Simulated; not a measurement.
# In5IrYb, r2SCAN: a self-consistent calculation at fixed positions

Program: an electronic-structure code (development build), plane waves with its own PAW datasets. The cell is strained, with displaced atoms. It was generated, and needn't be a real material.

## Input

Lengths are in Å, energies in eV and positions fractional. Keys for the starting density, mixing and convergence are left out.

```yaml
crystal:
  lattice:
    - [4.575539, -0.155609, -0.020734]
    - [-0.155609, 4.519762, 0.200891]
    - [-0.033223, 0.321892, 7.408916]
  atoms:
    - { symbol: In, position: [0.534005, 0.504068, 0.02033] }
    - { symbol: Ir, position: [0.014006, 0.980702, 0.500977] }
    - { symbol: In, position: [0.501491, 0.991579, 0.315729] }
    - { symbol: In, position: [0.01654, 0.463135, 0.352511] }
    - { symbol: In, position: [0.528111, 0.001765, 0.697811] }
    - { symbol: In, position: [0.003874, 0.502886, 0.726854] }
    - { symbol: Yb, position: [0.995134, 0.957482, 0.032431] }
kpoints:
  mp_grid: { grid: [4, 4, 3], shift: [0.5, 0.0, 0.0] }
magnetization:
  spin_polarized: false
scf:
  occupations: { method: fermi_dirac }
  lower_state_search: standard
hamiltonian:
  pseudopotentials: { kind: paw }
  xc: r2scan
basis:
  ecutwfc: 500
```

## Result

- Free energy: -53815.5365 eV per cell, -7687.9338 eV per atom (its zero depends on the PAW datasets)
- Energy extrapolated to zero smearing: -53815.4774 eV per cell
- Valence electrons: 106
- k-points at the start of the run: 24
- Spin: not polarised

Electrons near each atom are the smooth valence density's integral over a sphere (radii in Å: In 1.40, Ir 1.40, Yb 1.40). The spheres may overlap, only waves up to 11 Å⁻¹ are summed, and the values aren't ionic charges.

| Atom | Electrons |
|---|---|
| In 1 | 11.55 |
| Ir 2 | 16.34 |
| In 3 | 11.67 |
| In 4 | 11.81 |
| In 5 | 11.57 |
| In 6 | 11.60 |
| Yb 7 | 22.12 |

Long-wave Fourier components of the smooth valence density, as the integral over the cell of the density times exp(-iG·r), in electrons:

| h k l | d, Å | Re | Im |
|---|---|---|---|
| 0 0 1 | 7.387 | 0.69 | -3.33 |
| 1 0 0 | 4.567 | 23.6 | 2.13 |
| 0 1 0 | 4.499 | 22.7 | 5.44 |
| 0 1 1 | 4.001 | -4.13 | 0.59 |
| 1 0 -1 | 3.893 | -1.56 | 4.61 |
| 1 0 1 | 3.877 | -4.76 | 2.70 |
| 0 1 -1 | 3.702 | -3.19 | 8.55 |
| 0 0 2 | 3.694 | 13.4 | -2.58 |
| 1 -1 0 | 3.320 | 3.40 | -3.26 |
| 1 -1 -1 | 3.108 | 24.3 | 0.91 |
| 1 1 0 | 3.102 | 2.82 | 3.86 |
| 0 1 2 | 2.986 | 18.4 | -2.89 |
| 1 -1 1 | 2.954 | 23.9 | -11.1 |
| 1 1 1 | 2.920 | 21.3 | -2.73 |

This state isn't known to be the ground state.
